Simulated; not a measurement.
# O4Na2Mn2, r2SCAN +U: a self-consistent calculation at fixed positions

Program: an electronic-structure code (development build), plane waves with its own PAW datasets. The cell matches entry 1527918 of the Crystallography Open Database, at 1.011 times its volume per atom.

## Input

Lengths are in Å, energies in eV and positions fractional. Keys for the starting density, mixing and convergence are left out.

```yaml
crystal:
  lattice:
    - [2.82541289, 1.43528967, 0.0]
    - [5.65082577, -2.87057935, 0.0]
    - [2.25355534, 0.0, -5.33490145]
  atoms:
    - { symbol: O, position: [0.278, 0.139, 0.205] }
    - { symbol: O, position: [0.278, 0.639, 0.205] }
    - { symbol: O, position: [0.722, 0.361, 0.795] }
    - { symbol: O, position: [0.722, 0.861, 0.795] }
    - { symbol: Na, position: [0.5, 0.25, 0.5] }
    - { symbol: Na, position: [0.5, 0.75, 0.5] }
    - { symbol: Mn, position: [0.0, 0.0, 0.0], spin: 4.5 }
    - { symbol: Mn, position: [0.0, 0.5, 0.0], spin: -4.5 }
kpoints:
  mp_grid: { grid: [7, 4, 4], shift: [0.5, 0.0, 0.0] }
magnetization:
  spin_polarized: true
scf:
  occupations: { method: fermi_dirac }
hamiltonian:
  pseudopotentials: { kind: paw }
  xc: r2scan
  hubbard:
    projectors: all-electron-ortho-atomic
    sites: [{ species: Mn, l: d, u_eff: 6.37 }]
basis:
  ecutwfc: 500
```

## Result

- Free energy: -13060.8202 eV per cell, -1632.6025 eV per atom (its zero depends on the PAW datasets)
- Energy extrapolated to zero smearing: -13060.8201 eV per cell
- Valence electrons: 72
- k-points at the start of the run: 58
- Spin: collinear
- Total spin moment of the cell: about 0.0 μB

Electrons near each atom are the smooth valence density's integral over a sphere (radii in Å: O 0.95, Na 1.40, Mn 1.40). The spheres may overlap, only waves up to 11 Å⁻¹ are summed, and the values aren't ionic charges. The spin moments are the program's own, from other spheres that don't overlap.

| Atom | Electrons | Spin moment, μB |
|---|---|---|
| O 1 | 5.75 | 0.04 |
| O 2 | 5.75 | -0.04 |
| O 3 | 5.75 | -0.04 |
| O 4 | 5.75 | 0.04 |
| Na 5 | 8.53 | 0.00 |
| Na 6 | 8.53 | 0.00 |
| Mn 7 | 14.75 | 3.61 |
| Mn 8 | 14.75 | -3.61 |

Long-wave Fourier components of the smooth valence density, as its integral over the cell times exp(-iG·r), in electrons:

| h k l | d, Å | Re | Im |
|---|---|---|---|
| 0 0 1 | 5.335 | 16.1 | 0.00 |
| 1 2 1 | 2.809 | 7.81 | 0.00 |
| 0 0 2 | 2.667 | 17.5 | 0.00 |
| 1 2 0 | 2.603 | 15.8 | 0.00 |
| 1 0 0 | 2.514 | 3.08 | 0.00 |
| 0 2 0 | 2.514 | 3.09 | 0.00 |
| 1 0 1 | 2.459 | 14.6 | 0.00 |
| 0 2 1 | 2.459 | 14.6 | 0.00 |
| 1 2 2 | 2.383 | 44.1 | 0.00 |
| 1 0 -1 | 2.125 | 39.0 | 0.00 |
| 0 2 -1 | 2.125 | 39.0 | 0.00 |
| 1 2 -1 | 2.046 | -2.90 | 0.00 |
| 1 0 2 | 2.030 | -0.25 | 0.00 |
| 0 2 2 | 2.030 | -0.25 | 0.00 |

This state isn't known to be the ground state.
